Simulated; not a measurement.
# CSiH6, PBE: a self-consistent calculation at fixed positions

Program: an electronic-structure code (development build), plane waves with its own PAW datasets. The system is an isolated atom, molecule or cluster in a periodic box.

## Input

Lengths are in Å, energies in eV and positions fractional. Keys for the starting density, mixing and convergence are left out.

```yaml
crystal:
  lattice:
    - [13.013373, 0.0, 0.0]
    - [0.0, 13.661423, 0.0]
    - [0.0, 0.0, 12.935775]
  atoms:
    - { symbol: C, position: [0.463241585, 0.550392491, 0.510315825] }
    - { symbol: Si, position: [0.527759556, 0.436249911, 0.465462722] }
    - { symbol: H, position: [0.511309028, 0.62343319, 0.503128121] }
    - { symbol: H, position: [0.395319369, 0.545701986, 0.472799193] }
    - { symbol: H, position: [0.445524364, 0.534077104, 0.602309224] }
    - { symbol: H, position: [0.571897187, 0.389041262, 0.54901371] }
    - { symbol: H, position: [0.604680631, 0.46436072, 0.397690776] }
    - { symbol: H, position: [0.467727062, 0.37656681, 0.413187834] }
kpoints:
  mp_grid: { grid: [1, 1, 1], shift: [0.0, 0.0, 0.0] }
magnetization:
  spin_polarized: false
scf:
  occupations: { method: gaussian, width: 0.0184 }
  lower_state_search: "off"
hamiltonian:
  pseudopotentials: { kind: paw }
  xc: pbe
basis:
  ecutwfc: 420
```

## Result

- Free energy: -981.6004 eV per cell, -122.7001 eV per atom (its zero depends on the PAW datasets)
- Energy extrapolated to zero smearing: -981.6004 eV per cell
- Valence electrons: 14
- k-points at the start of the run: 1
- Spin: not polarised

Electrons near each atom are the smooth valence density's integral over a sphere (radii in Å: C 1.06, Si 1.40, H 0.66). The spheres may overlap, only waves up to 11 Å⁻¹ are summed, and the values aren't ionic charges.

| Atom | Electrons |
|---|---|
| C 1 | 4.38 |
| Si 2 | 4.58 |
| H 3 | 0.76 |
| H 4 | 0.98 |
| H 5 | 0.72 |
| H 6 | 0.79 |
| H 7 | 0.79 |
| H 8 | 0.84 |

Long-wave Fourier components of the smooth valence density, as its integral over the cell times exp(-iG·r), in electrons:

| h k l | d, Å | Re | Im |
|---|---|---|---|
| 0 1 0 | 13.661 | -12.2 | -0.64 |
| 1 0 0 | 13.013 | -12.7 | -0.23 |
| 0 0 1 | 12.936 | -12.8 | -0.93 |
| 1 1 0 | 9.423 | 12.0 | 0.81 |
| 1 -1 0 | 9.423 | 10.1 | -0.26 |
| 0 1 1 | 9.393 | 10.4 | 1.17 |
| 0 1 -1 | 9.393 | 11.9 | -0.34 |
| 1 0 1 | 9.174 | 12.1 | 1.07 |
| 1 0 -1 | 9.174 | 11.3 | -0.46 |
| 1 1 1 | 7.616 | -10.8 | -1.22 |
| 1 1 -1 | 7.616 | -11.3 | -0.14 |
| 1 -1 1 | 7.616 | -10.4 | -0.70 |
| 1 -1 -1 | 7.616 | -8.05 | 0.66 |
| 0 2 0 | 6.831 | 7.71 | 0.58 |

This state isn't known to be the ground state.
